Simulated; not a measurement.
# BaCoO3, PBE with spin-orbit coupling: a self-consistent calculation at fixed positions

Program: an electronic-structure code (development build), plane waves with its own PAW datasets. The cell is a known structure type with other elements put in, at an estimated volume. It was generated, and needn't be a real material.

## Input

Lengths are in Å, energies in eV and positions fractional. Keys for the starting density, mixing and convergence are left out.

```yaml
crystal:
  lattice:
    - [3.96853459, 0.0, 0.0]
    - [0.01087394, 3.96851443, 0.0]
    - [0.01087394, 0.01084472, 3.96850435]
  atoms:
    - { symbol: Ba, position: [0.0, 0.0, 0.0] }
    - { symbol: Co, position: [0.4847, 0.4847, 0.4847], spin: 3, spin_axis: [1.0, 0.0, 0.0] }
    - { symbol: O, position: [0.5088, 0.5088, 0.0183] }
    - { symbol: O, position: [0.0183, 0.5088, 0.5088] }
    - { symbol: O, position: [0.5088, 0.0183, 0.5088] }
kpoints:
  mp_grid: { grid: [5, 5, 5], shift: [0.5, 0.5, 0.5] }
magnetization:
  noncollinear: true
  spin_orbit: true
scf:
  occupations: { method: methfessel_paxton, width: 0.0144 }
hamiltonian:
  pseudopotentials: { kind: paw_fr }
  xc: pbe
basis:
  ecutwfc: 420
```

## Result

- Free energy: -12783.6871 eV per cell, -2556.7374 eV per atom (its zero depends on the PAW datasets)
- Energy extrapolated to zero smearing: -12783.6871 eV per cell
- Valence electrons: 45
- k-points at the start of the run: 65
- Spin: spinor wavefunctions
- Total spin moment of the cell: about (2.3, -1.0, -1.0) μB

Electrons near each atom are the smooth valence density's integral over a sphere (radii in Å: Ba 1.40, Co 1.39, O 0.95). The spheres may overlap, only waves up to 11 Å⁻¹ are summed, and the values aren't ionic charges. The spin moments are the program's own, under a smooth weight round each atom that overlaps its neighbours', so an atom can show some of a neighbour's spin and they needn't add up to the total.

| Atom | Electrons | Spin moment (x, y, z), μB |
|---|---|---|
| Ba 1 | 7.44 | 0.02, -0.01, -0.01 |
| Co 2 | 17.28 | 1.63, -0.70, -0.70 |
| O 3 | 5.61 | 0.31, -0.13, -0.13 |
| O 4 | 5.61 | 0.31, -0.13, -0.13 |
| O 5 | 5.61 | 0.31, -0.13, -0.13 |

Long-wave Fourier components of the smooth valence density, as the integral over the cell of the density times exp(-iG·r), in electrons:

| h k l | d, Å | Re | Im |
|---|---|---|---|
| 1 0 0 | 3.969 | -13.7 | -1.36 |
| 0 1 0 | 3.969 | -13.7 | -1.36 |
| 0 0 1 | 3.969 | -13.7 | -1.36 |
| 1 0 1 | 2.810 | 10.5 | 3.30 |
| 1 1 0 | 2.810 | 10.5 | 3.30 |
| 0 1 1 | 2.810 | 10.5 | 3.30 |
| 1 -1 0 | 2.802 | 10.7 | 0.00 |
| 1 0 -1 | 2.802 | 10.7 | 0.00 |
| 0 1 -1 | 2.802 | 10.7 | 0.00 |
| 1 1 1 | 2.297 | 2.04 | -5.46 |
| 1 -1 -1 | 2.289 | 1.84 | 1.83 |
| 1 1 -1 | 2.289 | 1.84 | -1.83 |
| 1 -1 1 | 2.289 | 1.84 | -1.83 |
| 2 0 0 | 1.984 | 18.9 | 0.48 |

This state isn't known to be the ground state.
